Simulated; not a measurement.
# ZnS, r2SCAN: a self-consistent calculation at fixed positions

Program: an electronic-structure code (development build), plane waves with its own PAW datasets. The cell is a known structure type with other elements put in, at an estimated volume. It was generated, and needn't be a real material.

## Input

Lengths are in Å, energies in eV and positions fractional. Keys for the starting density, mixing and convergence are left out.

```yaml
crystal:
  lattice:
    - [0.0, 2.694441, 2.694441]
    - [2.694441, 0.0, 2.694441]
    - [2.694441, 2.694441, 0.0]
  atoms:
    - { symbol: Zn, position: [0.0, 0.0, 0.0] }
    - { symbol: S, position: [0.25, 0.25, 0.25] }
kpoints:
  mp_grid: { grid: [6, 6, 6], shift: [0.0, 0.0, 0.0] }
magnetization:
  spin_polarized: false
scf:
  occupations: { method: methfessel_paxton, width: 0.0292 }
  lower_state_search: "off"
hamiltonian:
  pseudopotentials: { kind: paw }
  xc: r2scan
basis:
  ecutwfc: 500
```

## Result

- Free energy: -4233.4474 eV per cell, -2116.7237 eV per atom (its zero depends on the PAW datasets)
- Energy extrapolated to zero smearing: -4233.4474 eV per cell
- Valence electrons: 18
- k-points at the start of the run: 16
- Spin: not polarised

Electrons near each atom are the smooth valence density's integral over a sphere (radii in Å: Zn 1.40, S 1.32). The spheres may overlap, only waves up to 11 Å⁻¹ are summed, and the values aren't ionic charges.

| Atom | Electrons |
|---|---|
| Zn 1 | 11.48 |
| S 2 | 5.49 |

Long-wave Fourier components of the smooth valence density, as its integral over the cell times exp(-iG·r), in electrons:

| h k l | d, Å | Re | Im |
|---|---|---|---|
| 0 0 1 | 3.111 | 8.57 | -2.83 |
| 0 1 0 | 3.111 | 8.57 | -2.83 |
| 1 0 0 | 3.111 | 8.57 | -2.83 |
| 1 1 1 | 3.111 | 8.57 | 2.83 |
| 0 1 1 | 2.694 | 5.79 | 0.00 |
| 1 0 1 | 2.694 | 5.79 | 0.00 |
| 1 1 0 | 2.694 | 5.79 | 0.00 |
| 0 1 -1 | 1.905 | 6.77 | 0.00 |
| 1 0 -1 | 1.905 | 6.77 | 0.00 |
| 1 1 2 | 1.905 | 6.77 | 0.00 |
| 1 2 1 | 1.905 | 6.77 | 0.00 |
| 1 -1 0 | 1.905 | 6.77 | 0.00 |
| 2 1 1 | 1.905 | 6.77 | 0.00 |
| 0 1 2 | 1.625 | 5.29 | 0.09 |

This state isn't known to be the ground state.
